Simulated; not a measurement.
# S3BSr, r2SCAN: a self-consistent calculation at fixed positions

Program: an electronic-structure code (development build), plane waves with its own PAW datasets. The cell is a known structure type with other elements put in, at an estimated volume. It was generated, and needn't be a real material.

## Input

Lengths are in Å, energies in eV and positions fractional. Keys for the starting density, mixing and convergence are left out.

```yaml
crystal:
  lattice:
    - [4.411704, 0.0, 0.0]
    - [0.0, 4.411704, 0.0]
    - [0.0, 0.0, 4.411704]
  atoms:
    - { symbol: S, position: [0.5, 0.0, 0.0] }
    - { symbol: S, position: [0.0, 0.5, 0.0] }
    - { symbol: S, position: [0.0, 0.0, 0.5] }
    - { symbol: B, position: [0.0, 0.0, 0.0] }
    - { symbol: Sr, position: [0.5, 0.5, 0.5] }
kpoints:
  mp_grid: { grid: [4, 4, 4], shift: [0.5, 0.5, 0.5] }
magnetization:
  spin_polarized: false
scf:
  occupations: { method: cold, width: 0.2776 }
  lower_state_search: "off"
hamiltonian:
  pseudopotentials: { kind: paw }
  xc: r2scan
basis:
  ecutwfc: 500
```

## Result

- Free energy: -6431.1943 eV per cell, -1286.2389 eV per atom (its zero depends on the PAW datasets)
- Energy extrapolated to zero smearing: -6431.1822 eV per cell
- Valence electrons: 31
- k-points at the start of the run: 4
- Spin: not polarised

Electrons near each atom are the smooth valence density's integral over a sphere (radii in Å: S 1.32, B 1.15, Sr 1.40). The spheres may overlap, only waves up to 11 Å⁻¹ are summed, and the values aren't ionic charges.

| Atom | Electrons |
|---|---|
| S 1 | 5.35 |
| S 2 | 5.35 |
| S 3 | 5.35 |
| B 4 | 2.51 |
| Sr 5 | 8.04 |

Long-wave Fourier components of the smooth valence density, as its integral over the cell times exp(-iG·r), in electrons:

| h k l | d, Å | Re | Im |
|---|---|---|---|
| 0 0 1 | 4.412 | -0.58 | 0.00 |
| 0 1 0 | 4.412 | -0.58 | 0.00 |
| 1 0 0 | 4.412 | -0.58 | 0.00 |
| 0 1 1 | 3.119 | 3.22 | 0.00 |
| 0 1 -1 | 3.119 | 3.22 | 0.00 |
| 1 0 1 | 3.119 | 3.22 | 0.00 |
| 1 0 -1 | 3.119 | 3.22 | 0.00 |
| 1 1 0 | 3.119 | 3.22 | 0.00 |
| 1 -1 0 | 3.119 | 3.22 | 0.00 |
| 1 1 1 | 2.547 | -8.43 | 0.00 |
| 1 1 -1 | 2.547 | -8.43 | 0.00 |
| 1 -1 1 | 2.547 | -8.43 | 0.00 |
| 1 -1 -1 | 2.547 | -8.43 | 0.00 |
| 0 0 2 | 2.206 | 7.03 | 0.00 |

This state isn't known to be the ground state.
